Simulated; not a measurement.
# Sr2F2Cr2P2, PBEsol: a self-consistent calculation at fixed positions

Program: an electronic-structure code (development build), plane waves with its own PAW datasets. The cell is a known structure type with other elements put in, at an estimated volume. It was generated, and needn't be a real material.

## Input

Lengths are in Å, energies in eV and positions fractional. Keys for the starting density, mixing and convergence are left out.

```yaml
crystal:
  lattice:
    - [3.953116, 0.0, 0.0]
    - [0.0, 3.953116, 0.0]
    - [0.0, 0.0, 8.836087]
  atoms:
    - { symbol: Sr, position: [0.25, 0.25, 0.3424] }
    - { symbol: Sr, position: [0.75, 0.75, 0.6576] }
    - { symbol: F, position: [0.25, 0.75, 0.5] }
    - { symbol: F, position: [0.75, 0.25, 0.5] }
    - { symbol: Cr, position: [0.25, 0.75, 0.0], spin: -0.13, spin_axis: [0.0, 0.0, 1.0] }
    - { symbol: Cr, position: [0.75, 0.25, 0.0], spin: -2.64, spin_axis: [0.0, 0.0, 1.0] }
    - { symbol: P, position: [0.75, 0.75, 0.1642] }
    - { symbol: P, position: [0.25, 0.25, 0.8358] }
kpoints:
  mp_grid: { grid: [5, 5, 2], shift: [0.0, 0.0, 0.0] }
magnetization:
  noncollinear: true
  spin_orbit: false
scf:
  occupations: { method: fermi_dirac }
hamiltonian:
  pseudopotentials: { kind: paw }
  xc: pbesol
basis:
  ecutwfc: 420
```

## Result

- Free energy: -16773.1232 eV per cell, -2096.6404 eV per atom (its zero depends on the PAW datasets)
- Valence electrons: 72
- Spin: spinor wavefunctions
- Total spin moment of the cell: about (0.0, 0.0, 0.0) μB

Electrons near each atom are the smooth valence density's integral over a sphere (radii in Å: Sr 1.40, F 0.96, Cr 1.40, P 1.39). The spheres may overlap, only waves up to 11 Å⁻¹ are summed, and the values aren't ionic charges. The spin moments are the program's own, under a smooth weight round each atom that overlaps its neighbours', so an atom can show some of a neighbour's spin and they needn't add up to the total.

| Atom | Electrons | Spin moment (x, y, z), μB |
|---|---|---|
| Sr 1 | 8.12 | 0.00, 0.00, 0.00 |
| Sr 2 | 8.12 | 0.00, 0.00, 0.00 |
| F 3 | 6.73 | 0.00, 0.00, 0.01 |
| F 4 | 6.73 | 0.00, 0.00, -0.01 |
| Cr 5 | 13.42 | 0.00, 0.00, -2.12 |
| Cr 6 | 13.42 | 0.00, 0.00, 2.12 |
| P 7 | 4.69 | 0.00, 0.00, 0.00 |
| P 8 | 4.69 | 0.00, 0.00, 0.00 |

Long-wave Fourier components of the smooth valence density, as its integral over the cell times exp(-iG·r), in electrons:

| h k l | d, Å | Re | Im |
|---|---|---|---|
| 0 0 1 | 8.836 | 7.71 | 0.00 |
| 0 0 2 | 4.418 | 27.1 | 0.00 |
| 0 1 1 | 3.608 | -5.12 | 0.00 |
| 0 1 -1 | 3.608 | 5.12 | 0.00 |
| 1 0 1 | 3.608 | -5.12 | 0.00 |
| 1 0 -1 | 3.608 | 5.12 | 0.00 |
| 0 1 2 | 2.946 | 11.3 | 0.00 |
| 0 1 -2 | 2.946 | -11.3 | 0.00 |
| 1 0 2 | 2.946 | 11.3 | 0.00 |
| 1 0 -2 | 2.946 | -11.3 | 0.00 |
| 0 0 3 | 2.945 | 13.1 | 0.00 |
| 1 1 0 | 2.795 | 16.8 | 0.00 |
| 1 -1 0 | 2.795 | -16.8 | 0.00 |
| 1 1 1 | 2.665 | 9.91 | 0.00 |

This state isn't known to be the ground state.
